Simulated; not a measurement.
# Al2Sn2Mg, a composed functional: a self-consistent calculation at fixed positions

Program: an electronic-structure code (development build), plane waves with its own PAW datasets. The cell is a known structure type with other elements put in, at an estimated volume. It was generated, and needn't be a real material.

## Input

Lengths are in Å, energies in eV and positions fractional. Keys for the starting density, mixing and convergence are left out.

```yaml
crystal:
  lattice:
    - [3.946007, 0.0, 0.0]
    - [-1.973003, 3.417345, 0.0]
    - [0.0, 0.0, 6.797134]
  atoms:
    - { symbol: Al, position: [0.33333, 0.66667, 0.3773] }
    - { symbol: Al, position: [0.66667, 0.33333, 0.6227] }
    - { symbol: Sn, position: [0.33333, 0.66667, 0.7346] }
    - { symbol: Sn, position: [0.66667, 0.33333, 0.2654] }
    - { symbol: Mg, position: [0.0, 0.0, 0.0] }
kpoints:
  mp_grid: { grid: [5, 5, 3], shift: [0.0, 0.0, 0.5] }
magnetization:
  spin_polarized: false
scf:
  occupations: { method: fermi_dirac, width: 0.1014 }
  lower_state_search: "off"
hamiltonian:
  pseudopotentials: { kind: paw }
  xc: { exchange: slater, correlation: pbe }
basis:
  ecutwfc: 420
```

## Result

- Free energy: -14531.9636 eV per cell, -2906.3927 eV per atom (its zero depends on the PAW datasets)
- Energy extrapolated to zero smearing: -14531.9319 eV per cell
- Valence electrons: 44
- k-points at the start of the run: 12
- Spin: not polarised

Electrons near each atom are the smooth valence density's integral over a sphere (radii in Å: Al 1.40, Sn 1.40, Mg 1.40). The spheres may overlap, only waves up to 11 Å⁻¹ are summed, and the values aren't ionic charges.

| Atom | Electrons |
|---|---|
| Al 1 | 2.76 |
| Al 2 | 2.76 |
| Sn 3 | 12.90 |
| Sn 4 | 12.90 |
| Mg 5 | 8.94 |

Long-wave Fourier components of the smooth valence density, as its integral over the cell times exp(-iG·r), in electrons:

| h k l | d, Å | Re | Im |
|---|---|---|---|
| 0 0 1 | 6.797 | 3.54 | 0.00 |
| 0 1 0 | 3.417 | -2.48 | 0.00 |
| 1 0 0 | 3.417 | -2.48 | 0.00 |
| 1 -1 0 | 3.417 | -2.48 | 0.00 |
| 0 0 2 | 3.399 | -10.3 | 0.00 |
| 0 1 1 | 3.053 | -5.37 | 0.00 |
| 0 1 -1 | 3.053 | 21.9 | 0.00 |
| 1 0 1 | 3.053 | 21.9 | 0.00 |
| 1 0 -1 | 3.053 | -5.37 | 0.00 |
| 1 -1 1 | 3.053 | -5.37 | 0.00 |
| 1 -1 -1 | 3.053 | 21.9 | 0.00 |
| 0 1 2 | 2.410 | 14.8 | 0.00 |
| 0 1 -2 | 2.410 | 10.6 | 0.00 |
| 1 0 2 | 2.410 | 10.6 | 0.00 |

This state isn't known to be the ground state.
